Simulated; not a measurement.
# Cl12Ti4, a composed functional: a self-consistent calculation at fixed positions

Program: an electronic-structure code (development build), plane waves with its own PAW datasets. The cell matches entry 1535658 of the Crystallography Open Database, at 1.012 times its volume per atom.

## Input

Lengths are in Å, energies in eV and positions fractional. Keys for the starting density, mixing and convergence are left out.

```yaml
crystal:
  lattice:
    - [6.088754, 0.0, 0.0]
    - [3.044377, -5.306574, 0.0]
    - [0.057464, 0.0, -11.757661]
  atoms:
    - { symbol: Cl, position: [0.177, 0.344, 0.6273] }
    - { symbol: Cl, position: [0.479, 0.344, 0.8727] }
    - { symbol: Cl, position: [0.823, 0.656, 0.3727] }
    - { symbol: Cl, position: [0.521, 0.656, 0.1273] }
    - { symbol: Cl, position: [0.184, 0.006, 0.863] }
    - { symbol: Cl, position: [0.81, 0.006, 0.637] }
    - { symbol: Cl, position: [0.816, 0.994, 0.137] }
    - { symbol: Cl, position: [0.19, 0.994, 0.363] }
    - { symbol: Cl, position: [0.476, 0.698, 0.6318] }
    - { symbol: Cl, position: [0.826, 0.698, 0.8682] }
    - { symbol: Cl, position: [0.524, 0.302, 0.3682] }
    - { symbol: Cl, position: [0.174, 0.302, 0.1318] }
    - { symbol: Ti, position: [0.485, 0.03, 0.75] }
    - { symbol: Ti, position: [0.515, 0.97, 0.25] }
    - { symbol: Ti, position: [0.166, 0.668, 0.75] }
    - { symbol: Ti, position: [0.834, 0.332, 0.25] }
kpoints:
  mp_grid: { grid: [4, 4, 2], shift: [0.0, 0.0, 0.0] }
magnetization:
  spin_polarized: false
scf:
  occupations: { method: gaussian, width: 0.0226 }
  lower_state_search: "off"
hamiltonian:
  pseudopotentials: { kind: paw }
  xc: { exchange: r2scan, correlation: pbesol }
basis:
  ecutwfc: 500
```

## Result

- Free energy: -23100.1111 eV per cell, -1443.7569 eV per atom (its zero depends on the PAW datasets)
- Energy extrapolated to zero smearing: -23100.1106 eV per cell
- Valence electrons: 132
- k-points at the start of the run: 14
- Spin: not polarised

Electrons near each atom are the smooth valence density's integral over a sphere (radii in Å: Cl 1.28, Ti 1.40). The spheres may overlap, only waves up to 11 Å⁻¹ are summed, and the values aren't ionic charges.

| Atom | Electrons |
|---|---|
| Cl 1 | 6.29 |
| Cl 2 | 6.29 |
| Cl 3 | 6.29 |
| Cl 4 | 6.29 |
| Cl 5 | 6.30 |
| Cl 6 | 6.30 |
| Cl 7 | 6.30 |
| Cl 8 | 6.30 |
| Cl 9 | 6.28 |
| Cl 10 | 6.28 |
| Cl 11 | 6.28 |
| Cl 12 | 6.28 |
| Ti 13 | 10.95 |
| Ti 14 | 10.95 |
| Ti 15 | 10.77 |
| Ti 16 | 10.77 |

Long-wave Fourier components of the smooth valence density, as its integral over the cell times exp(-iG·r), in electrons:

| h k l | d, Å | Re | Im |
|---|---|---|---|
| 0 0 2 | 5.879 | -46.5 | 0.00 |
| 0 1 0 | 5.307 | 12.2 | 0.00 |
| 1 0 0 | 5.281 | -13.0 | 0.00 |
| 1 1 0 | 5.281 | -13.0 | 0.00 |
| 0 1 1 | 4.837 | -14.3 | 0.00 |
| 0 1 -1 | 4.837 | 14.3 | 0.00 |
| 1 0 1 | 4.825 | 19.9 | 0.00 |
| 1 1 1 | 4.825 | -19.9 | 0.00 |
| 1 0 -1 | 4.810 | -19.9 | 0.00 |
| 1 1 -1 | 4.810 | 19.9 | 0.00 |
| 0 1 2 | 3.939 | -10.3 | 0.00 |
| 0 1 -2 | 3.939 | -10.3 | 0.00 |
| 1 0 2 | 3.937 | 8.07 | 0.00 |
| 1 1 2 | 3.937 | 8.07 | 0.00 |

This state isn't known to be the ground state.
